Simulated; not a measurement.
# Te2F10H2, a composed functional: a self-consistent calculation at fixed positions

Program: an electronic-structure code (development build), plane waves with its own PAW datasets. The cell is a crystal's, with a point defect. It was generated, and needn't be a real material.

## Input

Lengths are in Å, energies in eV and positions fractional. Keys for the starting density, mixing and convergence are left out.

```yaml
crystal:
  lattice:
    - [-9.987863, 0.178964, -0.114145]
    - [0.042834, -0.006548, 3.759065]
    - [-0.070973, 5.25613, 1.870525]
  atoms:
    - { symbol: Te, position: [0.755509, 0.823714, 0.400559] }
    - { symbol: Te, position: [0.24611, 0.223717, 0.592052] }
    - { symbol: F, position: [0.88967, 0.696507, 0.67866] }
    - { symbol: F, position: [0.109843, 0.377442, 0.344043] }
    - { symbol: F, position: [0.616839, 0.721065, 0.649094] }
    - { symbol: F, position: [0.39211, 0.394111, 0.3357] }
    - { symbol: F, position: [0.747739, 0.317171, 0.380059] }
    - { symbol: F, position: [0.251579, 0.699939, 0.585239] }
    - { symbol: F, position: [0.892423, 0.929394, 0.11596] }
    - { symbol: H, position: [0.113213, 0.058181, 0.877617] }
    - { symbol: F, position: [0.609938, 0.948256, 0.130482] }
    - { symbol: F, position: [0.39807, 0.072174, 0.863878] }
    - { symbol: F, position: [0.000571, 0.493044, 0.027538] }
    - { symbol: H, position: [0.501972, 0.479591, 0.004584] }
kpoints:
  mp_grid: { grid: [2, 5, 4], shift: [0.5, 0.0, 0.0] }
magnetization:
  spin_polarized: false
scf:
  occupations: { method: fermi_dirac }
  lower_state_search: "off"
hamiltonian:
  pseudopotentials: { kind: paw }
  xc: { exchange: { rpw86: 0.53, rpbe: 0.47 }, correlation: pbe }
basis:
  ecutwfc: 420
```

## Result

- Free energy: -22169.4627 eV per cell, -1583.5331 eV per atom (its zero depends on the PAW datasets)
- Energy extrapolated to zero smearing: -22169.3894 eV per cell
- Valence electrons: 104
- k-points at the start of the run: 20
- Spin: not polarised

Electrons near each atom are the smooth valence density's integral over a sphere (radii in Å: Te 1.40, F 0.96, H 0.66). The spheres may overlap, only waves up to 11 Å⁻¹ are summed, and the values aren't ionic charges.

| Atom | Electrons |
|---|---|
| Te 1 | 14.90 |
| Te 2 | 14.85 |
| F 3 | 6.64 |
| F 4 | 6.69 |
| F 5 | 6.73 |
| F 6 | 6.67 |
| F 7 | 6.91 |
| F 8 | 6.93 |
| F 9 | 6.65 |
| H 10 | 0.51 |
| F 11 | 6.64 |
| F 12 | 6.62 |
| F 13 | 6.49 |
| H 14 | 0.33 |

Long-wave Fourier components of the smooth valence density, as its integral over the cell times exp(-iG·r), in electrons:

| h k l | d, Å | Re | Im |
|---|---|---|---|
| 1 0 0 | 9.981 | 2.14 | 4.28 |
| 0 0 1 | 5.257 | -23.1 | -6.15 |
| 2 0 0 | 4.991 | -21.0 | 5.38 |
| 1 0 1 | 4.721 | 19.2 | 0.56 |
| 1 0 -1 | 4.585 | -12.8 | 7.47 |
| 2 0 1 | 3.685 | 29.8 | 4.10 |
| 2 0 -1 | 3.557 | 37.2 | 5.15 |
| 0 1 0 | 3.542 | 0.83 | 4.10 |
| 0 1 1 | 3.536 | 3.27 | 1.12 |
| 1 -1 0 | 3.374 | 15.5 | 7.10 |
| 1 -1 -1 | 3.343 | -33.7 | -3.79 |
| 3 0 0 | 3.327 | 6.02 | 3.70 |
| 1 1 1 | 3.323 | 16.0 | -4.22 |
| 1 1 0 | 3.304 | -33.6 | 10.8 |

This state isn't known to be the ground state.
